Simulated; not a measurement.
# La2Ni2Ca6, BLYP: a self-consistent calculation at fixed positions

Program: an electronic-structure code (development build), plane waves with its own PAW datasets. The cell is a known structure type with other elements put in, at an estimated volume. It was generated, and needn't be a real material.

## Input

Lengths are in Å, energies in eV and positions fractional. Keys for the starting density, mixing and convergence are left out.

```yaml
crystal:
  lattice:
    - [3.361829, 1.940953, 5.384104]
    - [-3.361829, 1.940953, 5.384104]
    - [0.0, -3.881906, 5.384104]
  atoms:
    - { symbol: La, position: [0.25, 0.25, 0.25] }
    - { symbol: La, position: [0.75, 0.75, 0.75] }
    - { symbol: Ni, position: [0.0, 0.0, 0.0] }
    - { symbol: Ni, position: [0.5, 0.5, 0.5] }
    - { symbol: Ca, position: [0.7968, 0.7032, 0.25] }
    - { symbol: Ca, position: [0.25, 0.7968, 0.7032] }
    - { symbol: Ca, position: [0.7032, 0.25, 0.7968] }
    - { symbol: Ca, position: [0.2032, 0.2968, 0.75] }
    - { symbol: Ca, position: [0.75, 0.2032, 0.2968] }
    - { symbol: Ca, position: [0.2968, 0.75, 0.2032] }
kpoints:
  mp_grid: { grid: [4, 4, 4], shift: [0.5, 0.5, 0.5] }
magnetization:
  spin_polarized: false
scf:
  occupations: { method: fermi_dirac }
  lower_state_search: "off"
hamiltonian:
  pseudopotentials: { kind: paw }
  xc: blyp
basis:
  ecutwfc: 420
```

## Result

- Free energy: -35161.3632 eV per cell, -3516.1363 eV per atom (its zero depends on the PAW datasets)
- Energy extrapolated to zero smearing: -35161.1570 eV per cell
- Valence electrons: 118
- k-points at the start of the run: 10
- Spin: not polarised

Electrons near each atom are the smooth valence density's integral over a sphere (radii in Å: La 1.40, Ni 1.38, Ca 1.40). The spheres may overlap, only waves up to 11 Å⁻¹ are summed, and the values aren't ionic charges.

| Atom | Electrons |
|---|---|
| La 1 | 8.47 |
| La 2 | 8.47 |
| Ni 3 | 18.13 |
| Ni 4 | 18.13 |
| Ca 5 | 8.95 |
| Ca 6 | 8.95 |
| Ca 7 | 8.95 |
| Ca 8 | 8.95 |
| Ca 9 | 8.95 |
| Ca 10 | 8.95 |

Long-wave Fourier components of the smooth valence density, as its integral over the cell times exp(-iG·r), in electrons:

| h k l | d, Å | Re | Im |
|---|---|---|---|
| 0 1 1 | 4.723 | 32.0 | 0.00 |
| 1 0 1 | 4.723 | 32.0 | 0.00 |
| 1 1 0 | 4.723 | 32.0 | 0.00 |
| 0 1 -1 | 3.362 | 25.0 | 0.00 |
| 1 0 -1 | 3.362 | 25.0 | 0.00 |
| 1 -1 0 | 3.362 | 25.0 | 0.00 |
| 1 1 2 | 3.318 | 26.8 | 0.00 |
| 2 1 1 | 3.318 | 26.8 | 0.00 |
| 1 2 1 | 3.318 | 26.8 | 0.00 |
| 0 1 2 | 2.852 | 12.2 | 0.00 |
| 1 0 2 | 2.852 | -12.2 | 0.00 |
| 2 0 1 | 2.852 | 12.2 | 0.00 |
| 0 2 1 | 2.852 | -12.2 | 0.00 |
| 1 2 0 | 2.852 | 12.2 | 0.00 |

This state isn't known to be the ground state.
